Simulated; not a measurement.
# IrRb2F6, r2SCAN: a self-consistent calculation at fixed positions

Program: an electronic-structure code (development build), plane waves with its own PAW datasets. The cell is a known structure type with other elements put in, at an estimated volume. It was generated, and needn't be a real material.

## Input

Lengths are in Å, energies in eV and positions fractional. Keys for the starting density, mixing and convergence are left out.

```yaml
crystal:
  lattice:
    - [6.114157, 0.0, 0.0]
    - [-3.057078, 5.295018, 0.0]
    - [0.0, 0.0, 4.905744]
  atoms:
    - { symbol: Ir, position: [0.0, 0.0, 0.5] }
    - { symbol: Rb, position: [0.6667, 0.3333, 0.19957] }
    - { symbol: Rb, position: [0.3333, 0.6667, 0.80043] }
    - { symbol: F, position: [0.1497, 0.2995, 0.2862] }
    - { symbol: F, position: [0.7005, 0.8502, 0.2862] }
    - { symbol: F, position: [0.1498, 0.8503, 0.2862] }
    - { symbol: F, position: [0.2995, 0.1497, 0.7138] }
    - { symbol: F, position: [0.8502, 0.7005, 0.7138] }
    - { symbol: F, position: [0.8503, 0.1498, 0.7138] }
kpoints:
  mp_grid: { grid: [4, 4, 4], shift: [0.0, 0.0, 0.0] }
magnetization:
  spin_polarized: false
scf:
  occupations: { method: cold, width: 0.0646 }
  lower_state_search: "off"
hamiltonian:
  pseudopotentials: { kind: paw }
  xc: r2scan
basis:
  ecutwfc: 500
```

## Result

- Free energy: -23367.1310 eV per cell, -2596.3479 eV per atom (its zero depends on the PAW datasets)
- Energy extrapolated to zero smearing: -23367.1332 eV per cell
- Valence electrons: 77
- k-points at the start of the run: 24
- Spin: not polarised

Electrons near each atom are the smooth valence density's integral over a sphere (radii in Å: Ir 1.40, Rb 1.40, F 0.96). The spheres may overlap, only waves up to 11 Å⁻¹ are summed, and the values aren't ionic charges.

| Atom | Electrons |
|---|---|
| Ir 1 | 16.91 |
| Rb 2 | 7.43 |
| Rb 3 | 7.43 |
| F 4 | 6.76 |
| F 5 | 6.76 |
| F 6 | 6.76 |
| F 7 | 6.76 |
| F 8 | 6.76 |
| F 9 | 6.76 |

Long-wave Fourier components of the smooth valence density, as its integral over the cell times exp(-iG·r), in electrons:

| h k l | d, Å | Re | Im |
|---|---|---|---|
| 0 1 0 | 5.295 | 18.5 | 0.00 |
| 1 0 0 | 5.295 | 18.5 | 0.00 |
| 1 -1 0 | 5.295 | 18.5 | 0.00 |
| 0 0 1 | 4.906 | -18.1 | 0.00 |
| 0 1 1 | 3.599 | -15.8 | 0.00 |
| 0 1 -1 | 3.599 | -14.4 | 0.00 |
| 1 0 1 | 3.599 | -14.4 | 0.00 |
| 1 0 -1 | 3.599 | -15.8 | 0.00 |
| 1 -1 1 | 3.599 | -15.8 | 0.00 |
| 1 -1 -1 | 3.599 | -14.4 | 0.00 |
| 1 1 0 | 3.057 | 8.42 | -0.01 |
| 1 -2 0 | 3.057 | 8.42 | -0.01 |
| 2 -1 0 | 3.057 | 8.42 | 0.01 |
| 0 2 0 | 2.647 | -9.46 | 0.00 |

This state isn't known to be the ground state.
